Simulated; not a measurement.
# Sn2Sb2AlCu2Mn, PBE: a self-consistent calculation at fixed positions

Program: an electronic-structure code (development build), plane waves with its own PAW datasets. The cell is a stack of two films. It was generated, and needn't be a real material.

## Input

Lengths are in Å, energies in eV and positions fractional. Keys for the starting density, mixing and convergence are left out.

```yaml
crystal:
  lattice:
    - [3.907938, 9.2e-05, -0.004005]
    - [9.2e-05, 3.909108, -0.004591]
    - [-0.010465, -0.011996, 10.219915]
  atoms:
    - { symbol: Sn, position: [0.175777, 0.429448, 0.216044] }
    - { symbol: Sn, position: [0.156621, 0.410274, 0.49666] }
    - { symbol: Sb, position: [0.653234, 0.926353, 0.063422] }
    - { symbol: Sb, position: [0.673002, 0.938195, 0.352146] }
    - { symbol: Al, position: [0.772173, 0.585561, 0.885123] }
    - { symbol: Cu, position: [0.247765, 0.597184, 0.717271] }
    - { symbol: Cu, position: [0.750193, 0.093085, 0.711832] }
    - { symbol: Mn, position: [0.241869, 0.104803, 0.893625] }
kpoints:
  mp_grid: { grid: [5, 5, 2], shift: [0.5, 0.5, 0.0] }
magnetization:
  spin_polarized: false
scf:
  occupations: { method: fermi_dirac }
  lower_state_search: "off"
hamiltonian:
  pseudopotentials: { kind: paw }
  xc: pbe
basis:
  ecutwfc: 420
```

## Result

- Free energy: -42700.1937 eV per cell, -5337.5242 eV per atom (its zero depends on the PAW datasets)
- Energy extrapolated to zero smearing: -42700.0771 eV per cell
- Valence electrons: 114
- k-points at the start of the run: 26
- Spin: not polarised

Electrons near each atom are the smooth valence density's integral over a sphere (radii in Å: Sn 1.40, Sb 1.40, Al 1.40, Cu 1.40, Mn 1.40). The spheres may overlap, only waves up to 11 Å⁻¹ are summed, and the values aren't ionic charges.

| Atom | Electrons |
|---|---|
| Sn 1 | 12.27 |
| Sn 2 | 12.29 |
| Sb 3 | 13.40 |
| Sb 4 | 13.14 |
| Al 5 | 2.46 |
| Cu 6 | 18.62 |
| Cu 7 | 18.37 |
| Mn 8 | 14.54 |

Long-wave Fourier components of the smooth valence density, as its integral over the cell times exp(-iG·r), in electrons:

| h k l | d, Å | Re | Im |
|---|---|---|---|
| 0 0 1 | 10.220 | -0.67 | 16.8 |
| 0 0 2 | 5.110 | -21.6 | -1.58 |
| 0 1 0 | 3.909 | 10.9 | -7.04 |
| 1 0 0 | 3.908 | -0.16 | -9.64 |
| 0 1 -1 | 3.654 | 10.6 | -1.49 |
| 1 0 -1 | 3.653 | -15.2 | -2.99 |
| 0 1 1 | 3.648 | 19.6 | 3.75 |
| 1 0 1 | 3.648 | 2.43 | 2.05 |
| 0 0 3 | 3.407 | 12.3 | -19.1 |
| 0 1 -2 | 3.108 | 1.19 | -13.2 |
| 1 0 -2 | 3.107 | -6.84 | 2.02 |
| 0 1 2 | 3.101 | 9.16 | 10.7 |
| 1 0 2 | 3.101 | 4.14 | -0.36 |
| 1 1 0 | 2.764 | -16.7 | 31.8 |

This state isn't known to be the ground state.
